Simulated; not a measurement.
# NaZn4As3, PBE: a self-consistent calculation at fixed positions

Program: an electronic-structure code (development build), plane waves with its own PAW datasets. The cell is strained, with displaced atoms. It was generated, and needn't be a real material.

## Input

Lengths are in Å, energies in eV and positions fractional. Keys for the starting density, mixing and convergence are left out.

```yaml
crystal:
  lattice:
    - [2.069972, 3.587719, -0.000117]
    - [-2.07456, 3.590368, 0.004914]
    - [-0.011687, -2.38542, 11.049344]
  atoms:
    - { symbol: Na, position: [0.50138, 0.503488, 0.503566] }
    - { symbol: Zn, position: [0.093283, 0.086746, 0.272474] }
    - { symbol: Zn, position: [0.900538, 0.903483, 0.720021] }
    - { symbol: Zn, position: [0.297663, 0.310941, 0.900621] }
    - { symbol: Zn, position: [0.695409, 0.704637, 0.095445] }
    - { symbol: As, position: [0.229623, 0.226307, 0.676796] }
    - { symbol: As, position: [0.77616, 0.786516, 0.320423] }
    - { symbol: As, position: [0.995421, 0.004492, 0.00682] }
kpoints:
  mp_grid: { grid: [5, 5, 2], shift: [0.0, 0.5, 0.0] }
magnetization:
  spin_polarized: false
scf:
  occupations: { method: gaussian, width: 0.0139 }
  lower_state_search: "off"
hamiltonian:
  pseudopotentials: { kind: paw }
  xc: pbe
basis:
  ecutwfc: 420
```

## Result

- Free energy: -29333.0083 eV per cell, -3666.6260 eV per atom (its zero depends on the PAW datasets)
- Energy extrapolated to zero smearing: -29333.0083 eV per cell
- Valence electrons: 102
- k-points at the start of the run: 26
- Spin: not polarised

Electrons near each atom are the smooth valence density's integral over a sphere (radii in Å: Na 1.40, Zn 1.40, As 1.40). The spheres may overlap, only waves up to 11 Å⁻¹ are summed, and the values aren't ionic charges.

| Atom | Electrons |
|---|---|
| Na 1 | 8.27 |
| Zn 2 | 11.34 |
| Zn 3 | 11.34 |
| Zn 4 | 11.19 |
| Zn 5 | 11.27 |
| As 6 | 14.26 |
| As 7 | 14.26 |
| As 8 | 14.18 |

Long-wave Fourier components of the smooth valence density, as its integral over the cell times exp(-iG·r), in electrons:

| h k l | d, Å | Re | Im |
|---|---|---|---|
| 0 0 1 | 11.051 | 8.31 | -0.41 |
| 0 0 2 | 5.526 | -8.17 | -2.51 |
| 0 0 3 | 3.684 | 30.3 | 0.06 |
| 0 1 0 | 3.571 | 17.7 | 0.43 |
| 1 1 -1 | 3.568 | 16.8 | 0.99 |
| 1 0 0 | 3.566 | 16.6 | 0.49 |
| 1 1 0 | 3.509 | -10.3 | 1.76 |
| 0 1 -1 | 3.508 | -10.7 | 2.18 |
| 1 0 -1 | 3.507 | -9.94 | 1.30 |
| 0 1 1 | 3.299 | 27.7 | -2.42 |
| 1 1 -2 | 3.292 | 29.3 | -0.66 |
| 1 0 1 | 3.290 | 28.0 | -0.89 |
| 1 1 1 | 3.158 | -15.6 | -1.79 |
| 1 0 -2 | 3.157 | -16.0 | 0.96 |

This state isn't known to be the ground state.
